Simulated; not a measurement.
# AuAgCs2Cl6, revPBE: a self-consistent calculation at fixed positions

Program: an electronic-structure code (development build), plane waves with its own PAW datasets. The cell is disordered. It was generated, and needn't be a real material.

## Input

Lengths are in Å, energies in eV and positions fractional. Keys for the starting density, mixing and convergence are left out.

```yaml
crystal:
  lattice:
    - [6.390619, 0.262567, -1.011409]
    - [-0.643108, 7.322398, -0.639515]
    - [0.198245, -0.113422, 7.057264]
  atoms:
    - { symbol: Au, position: [0.472634, 0.661182, 0.877449] }
    - { symbol: Ag, position: [0.783465, 0.918186, 0.158381] }
    - { symbol: Cs, position: [0.069413, 0.41787, 0.118118] }
    - { symbol: Cs, position: [0.846754, 0.965311, 0.669905] }
    - { symbol: Cl, position: [0.219793, 0.88017, 0.100685] }
    - { symbol: Cl, position: [0.586598, 0.596182, 0.265284] }
    - { symbol: Cl, position: [0.265114, 0.790124, 0.449881] }
    - { symbol: Cl, position: [0.644111, 0.262274, 0.337038] }
    - { symbol: Cl, position: [0.753066, 0.467525, 0.665042] }
    - { symbol: Cl, position: [0.392109, 0.080798, 0.878715] }
kpoints:
  mp_grid: { grid: [3, 3, 3], shift: [0.5, 0.5, 0.5] }
magnetization:
  spin_polarized: false
scf:
  occupations: { method: fermi_dirac }
  lower_state_search: "off"
hamiltonian:
  pseudopotentials: { kind: paw }
  xc: revpbe
basis:
  ecutwfc: 420
```

## Result

- Free energy: -38608.6990 eV per cell, -3860.8699 eV per atom (its zero depends on the PAW datasets)
- Energy extrapolated to zero smearing: -38608.5721 eV per cell
- Valence electrons: 98
- k-points at the start of the run: 14
- Spin: not polarised

Electrons near each atom are the smooth valence density's integral over a sphere (radii in Å: Au 1.40, Ag 1.40, Cs 1.40, Cl 1.28). The spheres may overlap, only waves up to 11 Å⁻¹ are summed, and the values aren't ionic charges.

| Atom | Electrons |
|---|---|
| Au 1 | 17.51 |
| Ag 2 | 17.76 |
| Cs 3 | 6.70 |
| Cs 4 | 6.70 |
| Cl 5 | 6.07 |
| Cl 6 | 6.11 |
| Cl 7 | 6.09 |
| Cl 8 | 6.11 |
| Cl 9 | 6.10 |
| Cl 10 | 6.10 |

Long-wave Fourier components of the smooth valence density, as the integral over the cell of the density times exp(-iG·r), in electrons:

| h k l | d, Å | Re | Im |
|---|---|---|---|
| 0 1 0 | 7.330 | 6.63 | 24.7 |
| 0 0 1 | 6.959 | 20.1 | -8.60 |
| 1 0 0 | 6.414 | -16.2 | 14.8 |
| 0 1 -1 | 5.350 | 4.57 | 18.7 |
| 1 0 -1 | 5.065 | -15.3 | 5.65 |
| 1 -1 0 | 4.942 | 7.16 | 15.6 |
| 0 1 1 | 4.790 | 3.44 | 1.64 |
| 1 1 0 | 4.720 | 13.7 | -4.67 |
| 1 0 1 | 4.431 | 2.14 | -13.2 |
| 1 1 -1 | 4.254 | -23.7 | -5.95 |
| 1 -1 -1 | 4.085 | 6.74 | 15.8 |
| 1 -1 1 | 3.977 | 10.8 | 14.5 |
| 0 2 0 | 3.665 | 7.30 | 6.28 |
| 1 1 1 | 3.631 | 8.87 | 1.58 |

This state isn't known to be the ground state.
